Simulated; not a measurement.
# Fe2Sb2, PBEsol +U: a self-consistent calculation at fixed positions

Program: an electronic-structure code (development build), plane waves with its own PAW datasets. The cell is a known structure type with other elements put in, at an estimated volume. It was generated, and needn't be a real material.

## Input

Lengths are in Å, energies in eV and positions fractional. Keys for the starting density, mixing and convergence are left out.

```yaml
crystal:
  lattice:
    - [5.52679381, 2.7633969, 2.7633969]
    - [2.7633969, 5.52679381, 2.7633969]
    - [2.7633969, 2.7633969, 5.52679381]
  atoms:
    - { symbol: Fe, position: [0.0, 0.0, 0.0], spin: 5.0 }
    - { symbol: Fe, position: [0.5, 0.5, 0.5], spin: 5.0 }
    - { symbol: Sb, position: [0.25, 0.25, 0.25] }
    - { symbol: Sb, position: [0.75, 0.75, 0.75] }
kpoints:
  mp_grid: { grid: [5, 5, 5], shift: [0.0, 0.0, 0.0] }
magnetization:
  spin_polarized: true
scf:
  occupations: { method: gaussian, width: 0.0792 }
hamiltonian:
  pseudopotentials: { kind: paw }
  xc: pbesol
  hubbard:
    projectors: all-electron-ortho-atomic
    sites: [{ species: Fe, l: d, u_eff: 4.88 }]
basis:
  ecutwfc: 420
```

## Result

- Free energy: -21707.6605 eV per cell, -5426.9151 eV per atom (its zero depends on the PAW datasets)
- Energy extrapolated to zero smearing: -21707.6562 eV per cell
- Valence electrons: 62
- k-points at the start of the run: 63 (the crystal's symmetry wasn't imposed)
- Spin: collinear
- Total spin moment of the cell: about 6.3 μB

Electrons near each atom are the smooth valence density's integral over a sphere (radii in Å: Fe 1.40, Sb 1.40). The spheres may overlap, only waves up to 11 Å⁻¹ are summed, and the values aren't ionic charges. The spin moments are the program's own, from other spheres that don't overlap.

| Atom | Electrons | Spin moment, μB |
|---|---|---|
| Fe 1 | 15.25 | 3.24 |
| Fe 2 | 15.25 | 3.24 |
| Sb 3 | 13.20 | -0.13 |
| Sb 4 | 13.20 | -0.13 |

Long-wave Fourier components of the smooth valence density, as its integral over the cell times exp(-iG·r), in electrons:

| h k l | d, Å | Re | Im |
|---|---|---|---|
| 0 0 1 | 3.333 | -0.05 | 0.00 |
| 0 1 0 | 3.333 | 0.05 | 0.00 |
| 0 1 1 | 3.191 | 4.82 | 0.00 |
| 1 0 1 | 3.191 | 4.82 | 0.00 |
| 1 1 0 | 3.191 | 4.82 | 0.00 |
| 2 2 2 | 3.191 | 4.81 | 0.00 |
| 1 1 2 | 2.763 | 38.1 | 0.00 |
| 1 2 1 | 2.763 | 38.1 | 0.00 |
| 2 1 1 | 2.763 | 37.9 | 0.00 |
| 2 2 3 | 2.127 | -0.15 | 0.00 |
| 2 3 2 | 2.127 | 0.15 | 0.00 |
| 0 1 -1 | 1.954 | 27.8 | 0.00 |
| 1 0 -1 | 1.954 | 27.8 | 0.00 |
| 1 -1 0 | 1.954 | 27.8 | 0.00 |

This state isn't known to be the ground state.
